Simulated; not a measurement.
# Sr2H2C2, r2SCAN: a self-consistent calculation at fixed positions

Program: an electronic-structure code (development build), plane waves with its own PAW datasets. The cell is a known structure type with other elements put in, at an estimated volume, with no exact symmetry. It was generated, and needn't be a real material.

## Input

Lengths are in Å, energies in eV and positions fractional. Keys for the starting density, mixing and convergence are left out.

```yaml
crystal:
  lattice:
    - [3.66956266, 0.00110798, 0.00139684]
    - [0.00110798, 3.59452216, 0.02318774]
    - [0.00270076, 0.04482714, 7.06363478]
  atoms:
    - { symbol: Sr, position: [0.995748, 0.503035, 0.198641] }
    - { symbol: Sr, position: [0.490021, 0.000734, 0.800906] }
    - { symbol: H, position: [0.009237, 0.991153, 0.993105] }
    - { symbol: H, position: [0.499374, 0.496883, 0.005419] }
    - { symbol: C, position: [0.00163, 0.501881, 0.700387] }
    - { symbol: C, position: [0.502867, 0.009498, 0.298554] }
kpoints:
  mp_grid: { grid: [5, 5, 3], shift: [0.0, 0.0, 0.0] }
magnetization:
  spin_polarized: false
scf:
  occupations: { method: methfessel_paxton, width: 0.0531 }
  lower_state_search: "off"
hamiltonian:
  pseudopotentials: { kind: paw }
  xc: r2scan
basis:
  ecutwfc: 500
```

## Result

- Free energy: -7636.7265 eV per cell, -1272.7877 eV per atom (its zero depends on the PAW datasets)
- Energy extrapolated to zero smearing: -7636.7265 eV per cell
- Valence electrons: 30
- k-points at the start of the run: 38
- Spin: not polarised

Electrons near each atom are the smooth valence density's integral over a sphere (radii in Å: Sr 1.40, H 0.66, C 1.06). The spheres may overlap, only waves up to 11 Å⁻¹ are summed, and the values aren't ionic charges.

| Atom | Electrons |
|---|---|
| Sr 1 | 8.22 |
| Sr 2 | 8.22 |
| H 3 | 0.67 |
| H 4 | 0.67 |
| C 5 | 3.19 |
| C 6 | 3.19 |

Long-wave Fourier components of the smooth valence density, as its integral over the cell times exp(-iG·r), in electrons:

| h k l | d, Å | Re | Im |
|---|---|---|---|
| 0 0 1 | 7.063 | 5.08 | 0.01 |
| 1 0 0 | 3.670 | 0.01 | -0.24 |
| 0 1 0 | 3.594 | 0.00 | -0.02 |
| 0 0 2 | 3.532 | -11.6 | -0.04 |
| 1 0 1 | 3.257 | 0.50 | -5.08 |
| 1 0 -1 | 3.255 | -0.50 | 4.85 |
| 0 1 1 | 3.220 | -0.06 | 5.12 |
| 0 1 -1 | 3.187 | 0.06 | -4.88 |
| 1 1 0 | 2.568 | -9.61 | -0.04 |
| 1 -1 0 | 2.567 | -9.60 | -0.58 |
| 1 0 2 | 2.546 | 0.20 | -6.35 |
| 1 0 -2 | 2.544 | -0.15 | 6.46 |
| 0 1 2 | 2.535 | 0.10 | 6.64 |
| 0 1 -2 | 2.503 | -0.15 | -6.41 |

This state isn't known to be the ground state.
